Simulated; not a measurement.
# Ni5Tb, PBE +U: a self-consistent calculation at fixed positions

Program: an electronic-structure code (development build), plane waves with its own PAW datasets. The cell matches entry 1523789 of the Crystallography Open Database, at 0.991 times its volume per atom.

## Input

Lengths are in Å, energies in eV and positions fractional. Keys for the starting density, mixing and convergence are left out.

```yaml
crystal:
  lattice:
    - [4.87890605, 0.0, 0.0]
    - [-2.43945303, 4.22525825, 0.0]
    - [0.0, 0.0, 3.95376817]
  atoms:
    - { symbol: Ni, position: [0.5, 0.0, 0.5], spin: 2.0 }
    - { symbol: Ni, position: [0.5, 0.5, 0.5], spin: -2.0 }
    - { symbol: Ni, position: [0.0, 0.5, 0.5], spin: 2.0 }
    - { symbol: Ni, position: [0.3333, 0.6667, 0.0], spin: -2.0 }
    - { symbol: Ni, position: [0.6666, 0.3333, 0.0], spin: 2.0 }
    - { symbol: Tb, position: [0.0, 0.0, 0.0], spin: -6.0 }
kpoints:
  mp_grid: { grid: [4, 4, 5], shift: [0.0, 0.0, 0.5] }
magnetization:
  spin_polarized: true
scf:
  occupations: { method: fermi_dirac }
hamiltonian:
  pseudopotentials: { kind: paw }
  xc: pbe
  hubbard:
    projectors: atomic
    sites:
      - { species: Ni, l: d, u_eff: 6.09 }
      - { species: Tb, l: f, u_eff: 6.1 }
basis:
  ecutwfc: 420
```

## Result

- Free energy: -39132.9086 eV per cell, -6522.1514 eV per atom (its zero depends on the PAW datasets)
- Energy extrapolated to zero smearing: -39132.8824 eV per cell
- Valence electrons: 109
- k-points at the start of the run: 30
- Spin: collinear
- Total spin moment of the cell: about -4.0 μB

Electrons near each atom are the smooth valence density's integral over a sphere (radii in Å: Ni 1.38, Tb 1.40). The spheres may overlap, only waves up to 11 Å⁻¹ are summed, and the values aren't ionic charges. The spin moments are the program's own, from other spheres that don't overlap.

| Atom | Electrons | Spin moment, μB |
|---|---|---|
| Ni 1 | 17.87 | 0.92 |
| Ni 2 | 18.04 | 0.15 |
| Ni 3 | 17.85 | 0.95 |
| Ni 4 | 18.05 | 0.09 |
| Ni 5 | 18.05 | 0.09 |
| Tb 6 | 16.71 | -6.06 |

Long-wave Fourier components of the smooth valence density, as its integral over the cell times exp(-iG·r), in electrons:

| h k l | d, Å | Re | Im |
|---|---|---|---|
| 0 1 0 | 4.225 | -17.0 | 0.00 |
| 1 -1 0 | 4.225 | -16.8 | 0.00 |
| 1 0 0 | 4.225 | -17.0 | 0.00 |
| 0 0 1 | 3.954 | -1.24 | 0.00 |
| 0 1 1 | 2.887 | 11.1 | 0.00 |
| 0 1 -1 | 2.887 | 11.1 | 0.00 |
| 1 -1 1 | 2.887 | 10.9 | 0.00 |
| 1 -1 -1 | 2.887 | 10.9 | 0.00 |
| 1 0 1 | 2.887 | 11.1 | 0.00 |
| 1 0 -1 | 2.887 | 11.1 | 0.00 |
| 1 -2 0 | 2.439 | 21.6 | 0.01 |
| 1 1 0 | 2.439 | 21.8 | 0.01 |
| 2 -1 0 | 2.439 | 21.6 | 0.02 |
| 0 2 0 | 2.113 | 29.9 | 0.00 |

This state isn't known to be the ground state. An open f shell has many self-consistent states, and a run often ends in a higher one.
